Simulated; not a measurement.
# Na2F2, r2SCAN: a self-consistent calculation at fixed positions

Program: an electronic-structure code (development build), plane waves with its own PAW datasets. The cell is a known structure type with other elements put in, at an estimated volume, with no exact symmetry. It was generated, and needn't be a real material.

## Input

Lengths are in Å, energies in eV and positions fractional. Keys for the starting density, mixing and convergence are left out.

```yaml
crystal:
  lattice:
    - [-2.35807475, -0.03534064, 2.32021099]
    - [2.31143297, 0.00288941, 2.27356921]
    - [0.03823105, 4.69860543, -0.03245123]
  atoms:
    - { symbol: Na, position: [0.993245, 0.987834, 0.991619] }
    - { symbol: Na, position: [0.493036, 0.513212, 0.507928] }
    - { symbol: F, position: [0.011358, 0.993576, 0.51001] }
    - { symbol: F, position: [0.50574, 0.500973, 0.006447] }
kpoints:
  mp_grid: { grid: [5, 6, 4], shift: [0.5, 0.0, 0.5] }
magnetization:
  spin_polarized: false
scf:
  occupations: { method: fermi_dirac }
  lower_state_search: "off"
hamiltonian:
  pseudopotentials: { kind: paw }
  xc: r2scan
basis:
  ecutwfc: 500
```

## Result

- Free energy: -4602.7021 eV per cell, -1150.6755 eV per atom (its zero depends on the PAW datasets)
- Energy extrapolated to zero smearing: -4602.7021 eV per cell
- Valence electrons: 32
- k-points at the start of the run: 60
- Spin: not polarised

Electrons near each atom are the smooth valence density's integral over a sphere (radii in Å: Na 1.40, F 0.96). The spheres may overlap, only waves up to 11 Å⁻¹ are summed, and the values aren't ionic charges.

| Atom | Electrons |
|---|---|
| Na 1 | 8.43 |
| Na 2 | 8.43 |
| F 3 | 6.75 |
| F 4 | 6.75 |

Long-wave Fourier components of the smooth valence density, as its integral over the cell times exp(-iG·r), in electrons:

| h k l | d, Å | Re | Im |
|---|---|---|---|
| 0 0 1 | 4.698 | 0.01 | 0.93 |
| 1 0 0 | 3.307 | -0.01 | -0.22 |
| 0 1 0 | 3.242 | 0.00 | 1.37 |
| 1 0 -1 | 2.732 | 2.24 | 0.56 |
| 1 0 1 | 2.678 | 2.33 | 1.67 |
| 0 1 1 | 2.670 | 2.20 | 0.34 |
| 0 1 -1 | 2.666 | 2.33 | -0.78 |
| 0 0 2 | 2.349 | 21.2 | -0.94 |
| 1 -1 0 | 2.334 | 21.2 | -0.12 |
| 1 1 0 | 2.296 | 20.9 | 0.12 |
| 1 -1 -1 | 2.104 | 0.07 | -1.21 |
| 1 -1 1 | 2.077 | 0.07 | 0.12 |
| 1 1 -1 | 2.074 | -0.01 | 0.16 |
| 1 1 1 | 2.052 | -0.05 | 1.46 |

This state isn't known to be the ground state.
